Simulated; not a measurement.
# Fe2S2I2, PBE +U: a self-consistent calculation at fixed positions

Program: an electronic-structure code (development build), plane waves with its own PAW datasets. The cell is a known structure type with other elements put in, then strained and with its atoms displaced. It was generated, and needn't be a real material.

## Input

Lengths are in Å, energies in eV and positions fractional. Keys for the starting density, mixing and convergence are left out.

```yaml
crystal:
  lattice:
    - [4.297978, 0.00613, -0.039785]
    - [-2.14368, 3.70027, 0.004119]
    - [-0.098708, -2.512456, 10.265248]
  atoms:
    - { symbol: Fe, position: [0.385731, 0.759166, 0.144361], spin: 5.2 }
    - { symbol: Fe, position: [0.604711, 0.231591, 0.857126], spin: 5.2 }
    - { symbol: S, position: [0.297408, 0.587253, 0.899163] }
    - { symbol: S, position: [0.700282, 0.396421, 0.096102] }
    - { symbol: I, position: [0.113132, 0.221047, 0.343773] }
    - { symbol: I, position: [0.888479, 0.779784, 0.649372] }
kpoints:
  mp_grid: { grid: [5, 5, 2], shift: [0.0, 0.5, 0.0] }
magnetization:
  spin_polarized: true
scf:
  occupations: { method: fermi_dirac }
hamiltonian:
  pseudopotentials: { kind: paw }
  xc: pbe
  hubbard:
    projectors: all-electron-ortho-atomic
    sites: [{ species: Fe, l: d, u_eff: 5.84 }]
basis:
  ecutwfc: 420
```

## Result

- Free energy: -25786.8567 eV per cell, -4297.8095 eV per atom (its zero depends on the PAW datasets)
- Energy extrapolated to zero smearing: -25786.7926 eV per cell
- Valence electrons: 78
- k-points at the start of the run: 26
- Spin: collinear
- Total spin moment of the cell: about 6.0 μB

Electrons near each atom are the smooth valence density's integral over a sphere (radii in Å: Fe 1.40, S 1.32, I 1.40). The spheres may overlap, only waves up to 11 Å⁻¹ are summed, and the values aren't ionic charges. The spin moments are the program's own, from other spheres that don't overlap.

| Atom | Electrons | Spin moment, μB |
|---|---|---|
| Fe 1 | 14.94 | 3.55 |
| Fe 2 | 14.98 | 3.51 |
| S 3 | 5.29 | -0.29 |
| S 4 | 5.30 | -0.28 |
| I 5 | 15.00 | -0.28 |
| I 6 | 14.99 | -0.31 |

Long-wave Fourier components of the smooth valence density, as its integral over the cell times exp(-iG·r), in electrons:

| h k l | d, Å | Re | Im |
|---|---|---|---|
| 0 0 1 | 10.253 | 9.63 | -0.35 |
| 0 0 2 | 5.127 | -12.9 | -0.27 |
| 1 -1 0 | 3.691 | -1.07 | 0.00 |
| 1 0 0 | 3.686 | -3.33 | -0.71 |
| 0 1 -1 | 3.680 | -3.97 | -1.10 |
| 1 0 -1 | 3.634 | -2.81 | -0.06 |
| 1 -1 1 | 3.599 | -0.63 | 0.10 |
| 0 1 0 | 3.593 | 0.76 | -0.24 |
| 0 0 3 | 3.418 | -1.87 | 1.63 |
| 1 -1 -1 | 3.359 | -42.9 | 0.24 |
| 0 1 -2 | 3.348 | -43.6 | 0.12 |
| 1 0 1 | 3.324 | -42.5 | -0.91 |
| 1 0 -2 | 3.213 | -5.85 | 1.71 |
| 1 -1 2 | 3.162 | -3.98 | -0.87 |

This state isn't known to be the ground state.
